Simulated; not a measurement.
# Rh6Lu2B2SmPd3, PBE: a self-consistent calculation at fixed positions

Program: an electronic-structure code (development build), plane waves with its own PAW datasets. The cell is a stack of two films. It was generated, and needn't be a real material.

## Input

Lengths are in Å, energies in eV and positions fractional. Keys for the starting density, mixing and convergence are left out.

```yaml
crystal:
  lattice:
    - [4.159386, -0.01528, -0.001771]
    - [-0.01528, 4.116883, 0.027418]
    - [-0.00567, 0.087773, 13.375256]
  atoms:
    - { symbol: Rh, position: [0.722926, 0.397559, 0.078481] }
    - { symbol: Rh, position: [0.714581, 0.375307, 0.390784] }
    - { symbol: Rh, position: [0.220908, 0.896328, 0.079995] }
    - { symbol: Rh, position: [0.228804, 0.8882, 0.389313] }
    - { symbol: Rh, position: [0.223955, 0.368872, 0.234995] }
    - { symbol: Rh, position: [0.228773, 0.366593, 0.554303] }
    - { symbol: Lu, position: [0.70198, 0.877724, 0.233778] }
    - { symbol: Lu, position: [0.715289, 0.882143, 0.544727] }
    - { symbol: B, position: [0.217279, 0.38211, 0.075778] }
    - { symbol: B, position: [0.215076, 0.397931, 0.39742] }
    - { symbol: Sm, position: [0.379906, 0.234072, 0.885777] }
    - { symbol: Pd, position: [0.847114, 0.229557, 0.730098] }
    - { symbol: Pd, position: [0.861753, 0.698094, 0.883071] }
    - { symbol: Pd, position: [0.350571, 0.733672, 0.728137] }
kpoints:
  mp_grid: { grid: [4, 5, 2], shift: [0.0, 0.0, 0.5] }
magnetization:
  spin_polarized: false
scf:
  occupations: { method: fermi_dirac }
  lower_state_search: "off"
hamiltonian:
  pseudopotentials: { kind: paw }
  xc: pbe
basis:
  ecutwfc: 420
```

## Result

- Free energy: -97360.9906 eV per cell, -6954.3565 eV per atom (its zero depends on the PAW datasets)
- Energy extrapolated to zero smearing: -97360.4504 eV per cell
- Valence electrons: 228
- k-points at the start of the run: 20
- Spin: not polarised

Electrons near each atom are the smooth valence density's integral over a sphere (radii in Å: Rh 1.40, Lu 1.40, B 1.15, Sm 1.40, Pd 1.40). The spheres may overlap, only waves up to 11 Å⁻¹ are summed, and the values aren't ionic charges.

| Atom | Electrons |
|---|---|
| Rh 1 | 16.42 |
| Rh 2 | 16.51 |
| Rh 3 | 16.45 |
| Rh 4 | 16.54 |
| Rh 5 | 16.43 |
| Rh 6 | 16.26 |
| Lu 7 | 23.02 |
| Lu 8 | 22.92 |
| B 9 | 3.33 |
| B 10 | 3.43 |
| Sm 11 | 13.81 |
| Pd 12 | 17.22 |
| Pd 13 | 17.25 |
| Pd 14 | 17.21 |

Long-wave Fourier components of the smooth valence density, as its integral over the cell times exp(-iG·r), in electrons:

| h k l | d, Å | Re | Im |
|---|---|---|---|
| 0 0 1 | 13.374 | -11.1 | -11.7 |
| 0 0 2 | 6.687 | -9.64 | -3.14 |
| 0 0 3 | 4.458 | -18.4 | -1.00 |
| 1 0 0 | 4.159 | -5.84 | 12.0 |
| 0 1 0 | 4.117 | 6.02 | 7.13 |
| 1 0 -1 | 3.973 | 3.63 | -7.19 |
| 1 0 1 | 3.971 | 4.27 | 0.64 |
| 0 1 1 | 3.949 | -7.91 | -6.51 |
| 0 1 -1 | 3.920 | -8.71 | 3.91 |
| 1 0 -2 | 3.533 | 0.94 | -3.06 |
| 1 0 2 | 3.531 | 2.06 | 1.40 |
| 0 1 2 | 3.526 | -0.93 | -8.07 |
| 0 1 -2 | 3.485 | -2.34 | 4.67 |
| 0 0 4 | 3.344 | 5.33 | -11.9 |

This state isn't known to be the ground state.
